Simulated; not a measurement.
# AsISr2, a composed functional with spin-orbit coupling: a self-consistent calculation at fixed positions

Program: an electronic-structure code (development build), plane waves with its own PAW datasets. The cell is a known structure type with other elements put in, at an estimated volume. It was generated, and needn't be a real material.

## Input

Lengths are in Å, energies in eV and positions fractional. Keys for the starting density, mixing and convergence are left out.

```yaml
crystal:
  lattice:
    - [2.271221, 3.933866, 0.0]
    - [-2.271221, 3.933866, 0.0]
    - [-2.271221, 1.311285, 7.675766]
  atoms:
    - { symbol: As, position: [0.5, 0.0, 0.5] }
    - { symbol: I, position: [0.0, 0.0, 0.0] }
    - { symbol: Sr, position: [0.2313, 0.5374, 0.6939] }
    - { symbol: Sr, position: [0.7687, 0.4626, 0.3061] }
kpoints:
  mp_grid: { grid: [3, 3, 1], shift: [0, 0, 0] }
magnetization:
  noncollinear: true
  spin_orbit: true
scf:
  occupations: { method: fermi_dirac, width: 0.0406 }
hamiltonian:
  pseudopotentials: { kind: paw_fr }
  xc:
    exchange: pbe
    correlation: pbe
    exx: { coeff: 0.246, omega: 0.207 }
basis:
  ecutwfc: 420
```

## Result

The hybrid ran on the mesh above. Its free energy and density were then corrected to a 5×5×3 mesh, by adding the change that a PBE run showed between the two meshes.

- Free energy: -19470.0248 eV per cell, -4867.5062 eV per atom (its zero depends on the PAW datasets)
- Valence electrons: 52
- k-points at the start of the run: 4
- Spin: spinor wavefunctions, with every site's spin moment under 0.01 μB

Electrons near each atom are the smooth valence density's integral over a sphere (radii in Å: As 1.40, I 1.40, Sr 1.40). The spheres may overlap, only waves up to 11 Å⁻¹ are summed, and the values aren't ionic charges.

| Atom | Electrons |
|---|---|
| As 1 | 14.22 |
| I 2 | 15.16 |
| Sr 3 | 8.04 |
| Sr 4 | 8.04 |

Long-wave Fourier components of the smooth valence density, as its integral over the cell times exp(-iG·r), in electrons:

| h k l | d, Å | Re | Im |
|---|---|---|---|
| 0 0 1 | 7.676 | -4.65 | 0.00 |
| 0 1 1 | 3.878 | 1.78 | 0.00 |
| 1 0 0 | 3.878 | 1.78 | 0.00 |
| 1 1 0 | 3.878 | 1.78 | 0.00 |
| 0 0 2 | 3.838 | 15.0 | 0.00 |
| 0 1 0 | 3.723 | 12.4 | 0.00 |
| 1 0 -1 | 3.723 | 12.4 | 0.00 |
| 1 1 1 | 3.723 | 12.4 | 0.00 |
| 0 1 2 | 3.248 | 30.5 | 0.00 |
| 1 0 1 | 3.248 | 30.5 | 0.00 |
| 1 1 -1 | 3.248 | 30.5 | 0.00 |
| 0 1 -1 | 2.991 | 5.16 | 0.00 |
| 1 0 -2 | 2.991 | 5.16 | 0.00 |
| 1 1 2 | 2.991 | 5.16 | 0.00 |

This state isn't known to be the ground state.
